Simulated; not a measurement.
# VF6SrP2, PBE: a self-consistent calculation at fixed positions

Program: an electronic-structure code (development build), plane waves with its own PAW datasets. The cell is a known structure type with other elements put in, then strained and with its atoms displaced. It was generated, and needn't be a real material.

## Input

Lengths are in Å, energies in eV and positions fractional. Keys for the starting density, mixing and convergence are left out.

```yaml
crystal:
  lattice:
    - [5.482277, 0.049469, 0.006091]
    - [2.698145, -4.767069, 0.008074]
    - [1.740603, 0.021864, -5.813641]
  atoms:
    - { symbol: V, position: [0.3195, 0.323963, 0.033563] }
    - { symbol: F, position: [0.379156, 0.656302, 0.729339] }
    - { symbol: F, position: [0.952204, 0.682865, 0.258911] }
    - { symbol: Sr, position: [0.654521, 0.677665, 0.02153] }
    - { symbol: F, position: [0.708662, 0.042758, 0.763723] }
    - { symbol: F, position: [0.265682, 0.034162, 0.239171] }
    - { symbol: P, position: [0.049374, 0.005182, 0.857352] }
    - { symbol: P, position: [0.959519, 0.010771, 0.140983] }
    - { symbol: F, position: [0.546266, 0.3262, 0.265761] }
    - { symbol: F, position: [0.120149, 0.329587, 0.729037] }
kpoints:
  mp_grid: { grid: [4, 4, 3], shift: [0.0, 0.0, 0.0] }
magnetization:
  spin_polarized: false
scf:
  occupations: { method: fermi_dirac, width: 0.0942 }
  lower_state_search: "off"
hamiltonian:
  pseudopotentials: { kind: paw }
  xc: pbe
basis:
  ecutwfc: 420
```

## Result

- Free energy: -12813.2358 eV per cell, -1281.3236 eV per atom (its zero depends on the PAW datasets)
- Energy extrapolated to zero smearing: -12813.0961 eV per cell
- Valence electrons: 75
- k-points at the start of the run: 26
- Spin: not polarised

Electrons near each atom are the smooth valence density's integral over a sphere (radii in Å: V 1.40, F 0.96, Sr 1.40, P 1.39). The spheres may overlap, only waves up to 11 Å⁻¹ are summed, and the values aren't ionic charges.

| Atom | Electrons |
|---|---|
| V 1 | 11.90 |
| F 2 | 6.66 |
| F 3 | 6.72 |
| Sr 4 | 8.15 |
| F 5 | 6.68 |
| F 6 | 6.76 |
| P 7 | 5.66 |
| P 8 | 5.85 |
| F 9 | 6.69 |
| F 10 | 6.66 |

Long-wave Fourier components of the smooth valence density, as its integral over the cell times exp(-iG·r), in electrons:

| h k l | d, Å | Re | Im |
|---|---|---|---|
| 0 0 1 | 5.816 | 21.4 | -3.35 |
| 0 1 0 | 4.791 | -0.97 | -6.76 |
| 1 0 0 | 4.639 | -4.35 | -9.12 |
| 1 1 0 | 4.574 | -5.16 | 7.95 |
| 1 0 1 | 4.179 | -3.93 | -2.33 |
| 1 1 1 | 4.126 | -3.50 | 5.07 |
| 0 1 -1 | 3.702 | -0.65 | -3.34 |
| 0 1 1 | 3.694 | -1.46 | -2.97 |
| 1 0 -1 | 3.248 | -3.25 | -3.02 |
| 1 1 -1 | 3.228 | -7.14 | -1.21 |
| 0 0 2 | 2.908 | -19.5 | -5.60 |
| 1 0 2 | 2.804 | -8.77 | 2.39 |
| 1 1 2 | 2.786 | -6.50 | -0.03 |
| 1 -1 0 | 2.750 | 13.3 | 0.14 |

This state isn't known to be the ground state.
